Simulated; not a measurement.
# CH4, PBE: a self-consistent calculation at fixed positions

Program: an electronic-structure code (development build), plane waves with its own PAW datasets. The system is an isolated atom, molecule or cluster in a periodic box.

## Input

Lengths are in Å, energies in eV and positions fractional. Keys for the starting density, mixing and convergence are left out.

```yaml
crystal:
  lattice:
    - [8.996377, 0.0, 0.0]
    - [0.0, 9.061238, 0.0]
    - [0.0, 0.0, 9.111629]
  atoms:
    - { symbol: C, position: [0.479683529, 0.526376533, 0.520842187] }
    - { symbol: H, position: [0.588462096, 0.5309382, 0.551489947] }
    - { symbol: H, position: [0.448710538, 0.408592105, 0.524110972] }
    - { symbol: H, position: [0.411537904, 0.591407895, 0.593667574] }
    - { symbol: H, position: [0.465039911, 0.560180453, 0.406332426] }
kpoints:
  mp_grid: { grid: [1, 1, 1], shift: [0.0, 0.0, 0.0] }
magnetization:
  spin_polarized: true
scf:
  occupations: { method: fermi_dirac }
hamiltonian:
  pseudopotentials: { kind: paw }
  xc: pbe
total_charge: 1
basis:
  ecutwfc: 420
```

## Result

- Free energy: -304.1822 eV per cell, -60.8364 eV per atom (its zero depends on the PAW datasets)
- Energy extrapolated to zero smearing: -304.1671 eV per cell
- Valence electrons: 7
- k-points at the start of the run: 1
- Spin: collinear
- Total spin moment of the cell: about 1.0 μB

Electrons near each atom are the smooth valence density's integral over a sphere (radii in Å: C 1.06, H 0.66). The spheres may overlap, only waves up to 11 Å⁻¹ are summed, and the values aren't ionic charges. The spin moments are the program's own, from other spheres that don't overlap.

| Atom | Electrons | Spin moment, μB |
|---|---|---|
| C 1 | 4.46 | 0.10 |
| H 2 | 0.91 | 0.03 |
| H 3 | 0.70 | 0.13 |
| H 4 | 0.83 | 0.02 |
| H 5 | 0.75 | 0.10 |

Long-wave Fourier components of the smooth valence density, as its integral over the cell times exp(-iG·r), in electrons:

| h k l | d, Å | Re | Im |
|---|---|---|---|
| 0 0 1 | 9.112 | -6.37 | 0.86 |
| 0 1 0 | 9.061 | -6.35 | 1.07 |
| 1 0 0 | 8.996 | -6.36 | -0.84 |
| 0 1 1 | 6.425 | 5.60 | -1.68 |
| 0 1 -1 | 6.425 | 5.96 | -0.16 |
| 1 0 1 | 6.402 | 5.87 | 0.00 |
| 1 0 -1 | 6.402 | 5.73 | 1.48 |
| 1 1 0 | 6.384 | 5.96 | -0.24 |
| 1 -1 0 | 6.384 | 5.60 | 1.66 |
| 1 1 1 | 5.229 | -5.31 | 0.90 |
| 1 1 -1 | 5.229 | -5.52 | -0.52 |
| 1 -1 1 | 5.229 | -5.32 | -0.83 |
| 1 -1 -1 | 5.229 | -4.94 | -2.04 |
| 0 0 2 | 4.556 | 4.77 | -1.45 |

This state isn't known to be the ground state.
